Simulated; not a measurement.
# LaAs, PBE: a self-consistent calculation at fixed positions

Program: an electronic-structure code (development build), plane waves with its own PAW datasets. The cell is a crystal's, with a point defect. It was generated, and needn't be a real material.

## Input

Lengths are in Å, energies in eV and positions fractional. Keys for the starting density, mixing and convergence are left out.

```yaml
crystal:
  lattice:
    - [0.06242, 2.970667, 2.954709]
    - [3.030647, 0.00612, 3.011009]
    - [2.96462, 2.96094, 0.072147]
  atoms:
    - { symbol: La, position: [0.986853, 0.018798, 0.994445] }
    - { symbol: As, position: [0.509317, 0.483952, 0.506655] }
kpoints:
  mp_grid: { grid: [5, 5, 5], shift: [0.0, 0.5, 0.5] }
magnetization:
  spin_polarized: false
scf:
  occupations: { method: fermi_dirac }
  lower_state_search: "off"
hamiltonian:
  pseudopotentials: { kind: paw }
  xc: pbe
basis:
  ecutwfc: 420
```

## Result

- Free energy: -11109.0788 eV per cell, -5554.5394 eV per atom (its zero depends on the PAW datasets)
- Energy extrapolated to zero smearing: -11109.0758 eV per cell
- Valence electrons: 26
- k-points at the start of the run: 63
- Spin: not polarised

Electrons near each atom are the smooth valence density's integral over a sphere (radii in Å: La 1.40, As 1.40). The spheres may overlap, only waves up to 11 Å⁻¹ are summed, and the values aren't ionic charges.

| Atom | Electrons |
|---|---|
| La 1 | 8.30 |
| As 2 | 14.31 |

Long-wave Fourier components of the smooth valence density, as its integral over the cell times exp(-iG·r), in electrons:

| h k l | d, Å | Re | Im |
|---|---|---|---|
| 1 1 1 | 3.470 | -6.08 | -0.01 |
| 0 1 0 | 3.461 | -6.06 | -1.72 |
| 1 0 0 | 3.374 | -6.08 | 1.05 |
| 0 0 1 | 3.359 | -6.08 | 0.63 |
| 0 1 1 | 2.964 | 13.9 | 0.28 |
| 1 0 1 | 2.963 | 13.9 | -0.57 |
| 1 1 0 | 2.945 | 13.9 | 0.30 |
| 1 2 1 | 2.136 | 9.34 | 0.55 |
| 1 -1 0 | 2.097 | 9.02 | -0.84 |
| 2 1 1 | 2.094 | 9.10 | -0.29 |
| 1 1 2 | 2.094 | 9.12 | -0.25 |
| 0 1 -1 | 2.083 | 8.95 | 0.79 |
| 1 0 -1 | 2.045 | 8.82 | -0.05 |
| 1 2 2 | 1.808 | -5.42 | -0.46 |

This state isn't known to be the ground state.
